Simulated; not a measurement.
# MnNbF6H6Cs2Be2, PBE: a self-consistent calculation at fixed positions

Program: an electronic-structure code (development build), plane waves with its own PAW datasets. The cell is a stack of two films. It was generated, and needn't be a real material.

## Input

Lengths are in Å, energies in eV and positions fractional. Keys for the starting density, mixing and convergence are left out.

```yaml
crystal:
  lattice:
    - [5.448313, 0.032628, -0.156634]
    - [0.034153, 5.78143, 0.06935]
    - [-0.332837, 0.140787, 11.306962]
  atoms:
    - { symbol: Mn, position: [0.123569, 0.77187, 0.237557] }
    - { symbol: Nb, position: [0.633002, 0.246262, 0.231293] }
    - { symbol: F, position: [0.096779, 0.857889, 0.06243] }
    - { symbol: F, position: [0.824042, 0.978341, 0.281055] }
    - { symbol: F, position: [0.906038, 0.435277, 0.214797] }
    - { symbol: F, position: [0.601758, 0.165488, 0.085515] }
    - { symbol: F, position: [0.428835, 0.532133, 0.211515] }
    - { symbol: F, position: [0.357918, 0.076937, 0.281735] }
    - { symbol: H, position: [0.281384, 0.673493, 0.770316] }
    - { symbol: H, position: [0.593154, 0.135454, 0.590382] }
    - { symbol: Cs, position: [0.499025, 0.136564, 0.850564] }
    - { symbol: Cs, position: [0.378929, 0.668322, 0.507616] }
    - { symbol: H, position: [0.990189, 0.829097, 0.888949] }
    - { symbol: H, position: [0.919851, 0.376557, 0.465067] }
    - { symbol: H, position: [0.88331, 0.961554, 0.469719] }
    - { symbol: H, position: [0.99664, 0.475645, 0.88575] }
    - { symbol: Be, position: [0.065916, 0.660122, 0.844517] }
    - { symbol: Be, position: [0.801985, 0.152703, 0.511716] }
kpoints:
  mp_grid: { grid: [4, 3, 2], shift: [0.5, 0.0, 0.5] }
magnetization:
  spin_polarized: false
scf:
  occupations: { method: fermi_dirac }
  lower_state_search: "off"
hamiltonian:
  pseudopotentials: { kind: paw }
  xc: pbe
basis:
  ecutwfc: 420
```

## Result

- Free energy: -24922.0282 eV per cell, -1384.5571 eV per atom (its zero depends on the PAW datasets)
- Energy extrapolated to zero smearing: -24921.8421 eV per cell
- Valence electrons: 98
- k-points at the start of the run: 12
- Spin: not polarised

Electrons near each atom are the smooth valence density's integral over a sphere (radii in Å: Mn 1.40, Nb 1.40, F 0.96, H 0.66, Cs 1.40, Be 1.31). The spheres may overlap, only waves up to 11 Å⁻¹ are summed, and the values aren't ionic charges.

| Atom | Electrons |
|---|---|
| Mn 1 | 14.08 |
| Nb 2 | 12.60 |
| F 3 | 6.60 |
| F 4 | 6.75 |
| F 5 | 6.75 |
| F 6 | 6.83 |
| F 7 | 6.71 |
| F 8 | 6.74 |
| H 9 | 0.67 |
| H 10 | 0.67 |
| Cs 11 | 6.69 |
| Cs 12 | 6.68 |
| H 13 | 0.77 |
| H 14 | 0.64 |
| H 15 | 0.74 |
| H 16 | 0.76 |
| Be 17 | 2.61 |
| Be 18 | 2.17 |

Long-wave Fourier components of the smooth valence density, as its integral over the cell times exp(-iG·r), in electrons:

| h k l | d, Å | Re | Im |
|---|---|---|---|
| 0 0 1 | 11.290 | 10.2 | -48.4 |
| 0 1 0 | 5.780 | 10.5 | 0.19 |
| 0 0 2 | 5.645 | -32.1 | -6.97 |
| 1 0 0 | 5.441 | -5.06 | -2.85 |
| 0 1 1 | 5.198 | 4.69 | -7.69 |
| 0 1 -1 | 5.093 | 4.00 | -1.17 |
| 1 0 -1 | 5.017 | 0.61 | 4.97 |
| 1 0 1 | 4.793 | 3.77 | -3.26 |
| 0 1 2 | 4.090 | 1.24 | 8.80 |
| 1 0 -2 | 4.037 | -1.92 | -0.53 |
| 0 1 -2 | 3.989 | 0.01 | -2.12 |
| 1 1 0 | 3.988 | 23.7 | 25.6 |
| 1 -1 0 | 3.936 | -24.8 | -20.2 |
| 1 0 2 | 3.808 | 0.58 | 0.79 |

This state isn't known to be the ground state.
